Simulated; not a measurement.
# Li2V2O6, r2SCAN +U: a self-consistent calculation at fixed positions

Program: an electronic-structure code (development build), plane waves with its own PAW datasets. The cell is a known structure type with other elements put in, at an estimated volume. It was generated, and needn't be a real material.

## Input

Lengths are in Å, energies in eV and positions fractional. Keys for the starting density, mixing and convergence are left out.

```yaml
crystal:
  lattice:
    - [3.40990142, 3.40990142, 0.0]
    - [3.40990142, -3.40990142, 0.0]
    - [0.0, 0.0, 3.40990142]
  atoms:
    - { symbol: Li, position: [0.0, 0.5, 0.5] }
    - { symbol: Li, position: [0.5, 0.0, 0.5] }
    - { symbol: V, position: [0.0, 0.0, 0.0], spin: 2.0 }
    - { symbol: V, position: [0.5, 0.5, 0.0], spin: -2.0 }
    - { symbol: O, position: [0.25, 0.25, 0.0] }
    - { symbol: O, position: [0.75, 0.75, 0.0] }
    - { symbol: O, position: [0.25, 0.75, 0.0] }
    - { symbol: O, position: [0.75, 0.25, 0.0] }
    - { symbol: O, position: [0.0, 0.0, 0.5] }
    - { symbol: O, position: [0.5, 0.5, 0.5] }
kpoints:
  mp_grid: { grid: [4, 4, 5], shift: [0.0, 0.0, 0.5] }
magnetization:
  spin_polarized: true
scf:
  occupations: { method: fermi_dirac, width: 0.0215 }
hamiltonian:
  pseudopotentials: { kind: paw }
  xc: r2scan
  hubbard:
    projectors: all-electron-ortho-atomic
    sites: [{ species: V, l: d, u: 2.85, j: 0.8 }]
basis:
  ecutwfc: 500
```

## Result

- Free energy: -9654.3157 eV per cell, -965.4316 eV per atom (its zero depends on the PAW datasets)
- Energy extrapolated to zero smearing: -9654.3157 eV per cell
- Valence electrons: 68
- k-points at the start of the run: 18
- Spin: collinear, with every site's spin moment under 0.01 μB

Electrons near each atom are the smooth valence density's integral over a sphere (radii in Å: Li 1.40, V 1.40, O 0.95). The spheres may overlap, only waves up to 11 Å⁻¹ are summed, and the values aren't ionic charges.

| Atom | Electrons |
|---|---|
| Li 1 | 2.76 |
| Li 2 | 2.76 |
| V 3 | 16.67 |
| V 4 | 16.67 |
| O 5 | 6.01 |
| O 6 | 6.01 |
| O 7 | 6.01 |
| O 8 | 6.01 |
| O 9 | 6.01 |
| O 10 | 6.01 |

Long-wave Fourier components of the smooth valence density, as the integral over the cell of the density times exp(-iG·r), in electrons:

| h k l | d, Å | Re | Im |
|---|---|---|---|
| 0 0 1 | 3.410 | 23.5 | 0.00 |
| 1 1 0 | 3.410 | 23.5 | 0.00 |
| 1 -1 0 | 3.410 | 23.5 | 0.00 |
| 0 2 0 | 2.411 | 9.14 | 0.00 |
| 1 1 1 | 2.411 | 9.14 | 0.00 |
| 1 1 -1 | 2.411 | 9.14 | 0.00 |
| 1 -1 1 | 2.411 | 9.14 | 0.00 |
| 1 -1 -1 | 2.411 | 9.14 | 0.00 |
| 2 0 0 | 2.411 | 9.14 | 0.00 |
| 0 2 1 | 1.969 | -10.1 | 0.00 |
| 0 2 -1 | 1.969 | -10.1 | 0.00 |
| 2 0 1 | 1.969 | -10.1 | 0.00 |
| 2 0 -1 | 1.969 | -10.1 | 0.00 |
| 0 0 2 | 1.705 | 26.3 | 0.00 |

This state isn't known to be the ground state.
